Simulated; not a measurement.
# La3Nb, a composed functional: a self-consistent calculation at fixed positions

Program: an electronic-structure code (development build), plane waves with its own PAW datasets. The cell is a known structure type with other elements put in, then strained and with its atoms displaced. It was generated, and needn't be a real material.

## Input

Lengths are in Å, energies in eV and positions fractional. Keys for the starting density, mixing and convergence are left out.

```yaml
crystal:
  lattice:
    - [5.524691, 0.005071, 0.016432]
    - [0.005071, 5.563519, 0.011179]
    - [0.016432, 0.011179, 5.542163]
  atoms:
    - { symbol: La, position: [0.029372, 0.428505, 0.466346] }
    - { symbol: La, position: [0.503804, 0.949834, 0.429274] }
    - { symbol: La, position: [0.512896, 0.557698, 0.020019] }
    - { symbol: Nb, position: [0.947517, 0.048648, 0.055301] }
kpoints:
  mp_grid: { grid: [3, 3, 3], shift: [0.0, 0.5, 0.0] }
magnetization:
  spin_polarized: false
scf:
  occupations: { method: cold, width: 0.0546 }
  lower_state_search: "off"
hamiltonian:
  pseudopotentials: { kind: paw }
  xc: { exchange: rpbe, correlation: none }
basis:
  ecutwfc: 420
```

## Result

- Free energy: -23023.0495 eV per cell, -5755.7624 eV per atom (its zero depends on the PAW datasets)
- Energy extrapolated to zero smearing: -23023.0492 eV per cell
- Valence electrons: 46
- k-points at the start of the run: 14
- Spin: not polarised

Electrons near each atom are the smooth valence density's integral over a sphere (radii in Å: La 1.40, Nb 1.40). The spheres may overlap, only waves up to 11 Å⁻¹ are summed, and the values aren't ionic charges.

| Atom | Electrons |
|---|---|
| La 1 | 8.19 |
| La 2 | 8.24 |
| La 3 | 8.20 |
| Nb 4 | 11.00 |

Long-wave Fourier components of the smooth valence density, as its integral over the cell times exp(-iG·r), in electrons:

| h k l | d, Å | Re | Im |
|---|---|---|---|
| 0 1 0 | 5.564 | 3.16 | -1.38 |
| 0 0 1 | 5.542 | 2.97 | -9.79 |
| 1 0 0 | 5.525 | 2.04 | 2.88 |
| 0 1 1 | 3.934 | 2.12 | -3.04 |
| 1 0 1 | 3.924 | 2.54 | 3.19 |
| 1 1 0 | 3.924 | 2.75 | -5.42 |
| 0 1 -1 | 3.918 | 2.91 | 3.85 |
| 1 -1 0 | 3.917 | 2.40 | 12.0 |
| 1 0 -1 | 3.901 | 0.74 | 4.77 |
| 1 1 1 | 3.213 | 17.5 | 0.28 |
| 1 -1 1 | 3.201 | 19.6 | 1.37 |
| 1 -1 -1 | 3.196 | 13.7 | 1.35 |
| 1 1 -1 | 3.192 | 19.4 | 0.84 |
| 0 2 0 | 2.782 | 12.6 | -1.04 |

This state isn't known to be the ground state.
